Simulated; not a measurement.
# Br6Ti2Cs2, RPBE with spin-orbit coupling: a self-consistent calculation at fixed positions

Program: an electronic-structure code (development build), plane waves with its own PAW datasets. The cell is strained, with displaced atoms. It was generated, and needn't be a real material.

## Input

Lengths are in Å, energies in eV and positions fractional. Keys for the starting density, mixing and convergence are left out.

```yaml
crystal:
  lattice:
    - [3.783837, 6.679249, 0.088723]
    - [-3.690333, 6.625264, 0.013892]
    - [0.062135, 0.049192, 6.392533]
  atoms:
    - { symbol: Br, position: [0.159558, 0.164423, 0.260291] }
    - { symbol: Br, position: [0.826845, 0.3408, 0.760111] }
    - { symbol: Br, position: [0.673275, 0.176961, 0.238242] }
    - { symbol: Br, position: [0.84693, 0.813446, 0.776253] }
    - { symbol: Br, position: [0.142851, 0.658211, 0.244745] }
    - { symbol: Br, position: [0.310869, 0.862108, 0.753766] }
    - { symbol: Ti, position: [0.976181, 0.031637, 0.033061] }
    - { symbol: Ti, position: [0.04487, 0.968028, 0.452348] }
    - { symbol: Cs, position: [0.336603, 0.339012, 0.757188] }
    - { symbol: Cs, position: [0.661011, 0.713208, 0.198418] }
kpoints:
  mp_grid: { grid: [3, 3, 3], shift: [0.0, 0.0, 0.5] }
magnetization:
  noncollinear: true
  spin_orbit: true
scf:
  occupations: { method: fermi_dirac }
hamiltonian:
  pseudopotentials: { kind: paw_fr }
  xc: rpbe
basis:
  ecutwfc: 420
```

## Result

- Free energy: -33128.7095 eV per cell, -3312.8710 eV per atom (its zero depends on the PAW datasets)
- Energy extrapolated to zero smearing: -33128.5589 eV per cell
- Valence electrons: 84
- k-points at the start of the run: 14
- Spin: spinor wavefunctions, with every site's spin moment under 0.01 μB

Electrons near each atom are the smooth valence density's integral over a sphere (radii in Å: Br 1.40, Ti 1.40, Cs 1.40). The spheres may overlap, only waves up to 11 Å⁻¹ are summed, and the values aren't ionic charges.

| Atom | Electrons |
|---|---|
| Br 1 | 6.24 |
| Br 2 | 6.12 |
| Br 3 | 6.22 |
| Br 4 | 6.12 |
| Br 5 | 6.19 |
| Br 6 | 6.15 |
| Ti 7 | 10.92 |
| Ti 8 | 10.90 |
| Cs 9 | 6.70 |
| Cs 10 | 6.72 |

Long-wave Fourier components of the smooth valence density, as the integral over the cell of the density times exp(-iG·r), in electrons:

| h k l | d, Å | Re | Im |
|---|---|---|---|
| 1 1 0 | 6.651 | 18.3 | -0.42 |
| 1 0 0 | 6.554 | 21.4 | -1.08 |
| 0 1 0 | 6.476 | 20.7 | 0.49 |
| 0 0 1 | 6.391 | 4.45 | -4.86 |
| 1 1 1 | 4.644 | -1.02 | -3.44 |
| 1 0 1 | 4.633 | 0.86 | 1.51 |
| 1 1 -1 | 4.574 | -0.77 | 4.03 |
| 0 1 -1 | 4.571 | -1.41 | 4.50 |
| 0 1 1 | 4.527 | 1.07 | -7.43 |
| 1 0 -1 | 4.520 | -1.26 | 11.2 |
| 2 1 0 | 3.837 | 16.9 | -2.05 |
| 1 2 0 | 3.790 | 16.7 | -7.17 |
| 1 -1 0 | 3.736 | 16.0 | -2.42 |
| 2 2 0 | 3.326 | 2.49 | -2.20 |

A later search on this cell and these settings reached a state 34 meV per atom lower, so the state above isn't the ground state.
